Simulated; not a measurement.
# H4Ti2Ni2, PBE: a self-consistent calculation at fixed positions

Program: an electronic-structure code (development build), plane waves with its own PAW datasets. The cell is a known structure type with other elements put in, at an estimated volume. It was generated, and needn't be a real material.

## Input

Lengths are in Å, energies in eV and positions fractional. Keys for the starting density, mixing and convergence are left out.

```yaml
crystal:
  lattice:
    - [4.730755, 0.0, 0.0]
    - [-0.579276, 4.68402, 0.0]
    - [0.0, 0.0, 2.848702]
  atoms:
    - { symbol: H, position: [0.0, 0.0, 0.0] }
    - { symbol: Ti, position: [0.274, 0.231, 0.5] }
    - { symbol: Ti, position: [0.726, 0.769, 0.5] }
    - { symbol: H, position: [0.5, 0.0, 0.0] }
    - { symbol: H, position: [0.0, 0.5, 0.5] }
    - { symbol: H, position: [0.5, 0.5, 0.0] }
    - { symbol: Ni, position: [0.2, 0.736, 0.0] }
    - { symbol: Ni, position: [0.8, 0.264, 0.0] }
kpoints:
  mp_grid: { grid: [4, 4, 6], shift: [0.0, 0.5, 0.0] }
magnetization:
  spin_polarized: false
scf:
  occupations: { method: gaussian, width: 0.236 }
  lower_state_search: "off"
hamiltonian:
  pseudopotentials: { kind: paw }
  xc: pbe
basis:
  ecutwfc: 420
```

## Result

- Free energy: -16744.6601 eV per cell, -2093.0825 eV per atom (its zero depends on the PAW datasets)
- Energy extrapolated to zero smearing: -16744.5803 eV per cell
- Valence electrons: 64
- k-points at the start of the run: 32
- Spin: not polarised

Electrons near each atom are the smooth valence density's integral over a sphere (radii in Å: H 0.66, Ti 1.40, Ni 1.38). The spheres may overlap, only waves up to 11 Å⁻¹ are summed, and the values aren't ionic charges.

| Atom | Electrons |
|---|---|
| H 1 | 0.74 |
| Ti 2 | 11.07 |
| Ti 3 | 11.07 |
| H 4 | 0.70 |
| H 5 | 0.67 |
| H 6 | 0.68 |
| Ni 7 | 17.98 |
| Ni 8 | 17.98 |

Long-wave Fourier components of the smooth valence density, as its integral over the cell times exp(-iG·r), in electrons:

| h k l | d, Å | Re | Im |
|---|---|---|---|
| 1 0 0 | 4.695 | 6.99 | 0.00 |
| 0 1 0 | 4.684 | -0.51 | 0.00 |
| 1 -1 0 | 3.540 | -12.6 | 0.00 |
| 1 1 0 | 3.130 | 10.5 | 0.00 |
| 0 0 1 | 2.849 | 13.8 | 0.00 |
| 1 0 1 | 2.436 | 8.22 | 0.00 |
| 1 0 -1 | 2.436 | 8.22 | 0.00 |
| 0 1 1 | 2.434 | -2.48 | 0.00 |
| 0 1 -1 | 2.434 | -2.48 | 0.00 |
| 2 0 0 | 2.348 | -28.2 | 0.00 |
| 0 2 0 | 2.342 | -32.5 | 0.00 |
| 1 -1 1 | 2.219 | -31.6 | 0.00 |
| 1 -1 -1 | 2.219 | -31.6 | 0.00 |
| 2 -1 0 | 2.210 | -16.1 | 0.00 |

This state isn't known to be the ground state.
